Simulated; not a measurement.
# F6Cs2MnNa, r2SCAN: a self-consistent calculation at fixed positions

Program: an electronic-structure code (development build), plane waves with its own PAW datasets. The cell is a known structure type with other elements put in, at an estimated volume. It was generated, and needn't be a real material.

## Input

Lengths are in Å, energies in eV and positions fractional. Keys for the starting density, mixing and convergence are left out.

```yaml
crystal:
  lattice:
    - [0.0, 6.008301, 0.0]
    - [6.008301, 0.0, 0.0]
    - [3.004151, 3.004151, -4.404224]
  atoms:
    - { symbol: F, position: [0.218, 0.218, 0.564] }
    - { symbol: F, position: [0.782, 0.782, 0.436] }
    - { symbol: F, position: [0.21, 0.21, 0.0] }
    - { symbol: F, position: [0.21, 0.79, 0.0] }
    - { symbol: F, position: [0.79, 0.79, 0.0] }
    - { symbol: F, position: [0.79, 0.21, 0.0] }
    - { symbol: Cs, position: [0.25, 0.75, 0.5] }
    - { symbol: Cs, position: [0.75, 0.25, 0.5] }
    - { symbol: Mn, position: [0.0, 0.0, 0.0] }
    - { symbol: Na, position: [0.5, 0.5, 0.0] }
kpoints:
  mp_grid: { grid: [4, 4, 4], shift: [0.0, 0.0, 0.0] }
magnetization:
  spin_polarized: false
scf:
  occupations: { method: fermi_dirac }
  lower_state_search: "off"
hamiltonian:
  pseudopotentials: { kind: paw }
  xc: r2scan
basis:
  ecutwfc: 500
```

## Result

- Free energy: -21632.8962 eV per cell, -2163.2896 eV per atom (its zero depends on the PAW datasets)
- Energy extrapolated to zero smearing: -21632.7135 eV per cell
- Valence electrons: 84
- k-points at the start of the run: 13
- Spin: not polarised

Electrons near each atom are the smooth valence density's integral over a sphere (radii in Å: F 0.96, Cs 1.40, Mn 1.40, Na 1.40). The spheres may overlap, only waves up to 11 Å⁻¹ are summed, and the values aren't ionic charges.

| Atom | Electrons |
|---|---|
| F 1 | 6.75 |
| F 2 | 6.75 |
| F 3 | 6.79 |
| F 4 | 6.79 |
| F 5 | 6.79 |
| F 6 | 6.79 |
| Cs 7 | 6.72 |
| Cs 8 | 6.72 |
| Mn 9 | 16.60 |
| Na 10 | 8.20 |

Long-wave Fourier components of the smooth valence density, as its integral over the cell times exp(-iG·r), in electrons:

| h k l | d, Å | Re | Im |
|---|---|---|---|
| 0 1 0 | 4.964 | 14.0 | 0.00 |
| 0 1 1 | 4.964 | 14.0 | 0.00 |
| 1 0 0 | 4.964 | 14.0 | 0.00 |
| 1 0 1 | 4.964 | 14.0 | 0.00 |
| 0 0 1 | 4.404 | 22.9 | 0.00 |
| 1 1 1 | 4.248 | 23.6 | 0.00 |
| 1 -1 0 | 4.248 | 23.6 | 0.00 |
| 1 1 0 | 3.058 | 14.3 | 0.00 |
| 1 1 2 | 3.058 | 14.3 | 0.00 |
| 1 -1 1 | 3.058 | 14.3 | 0.00 |
| 1 -1 -1 | 3.058 | 14.3 | 0.00 |
| 0 2 1 | 3.004 | 14.6 | 0.00 |
| 2 0 1 | 3.004 | 14.6 | 0.00 |
| 0 1 -1 | 2.638 | 2.41 | 0.00 |

This state isn't known to be the ground state.
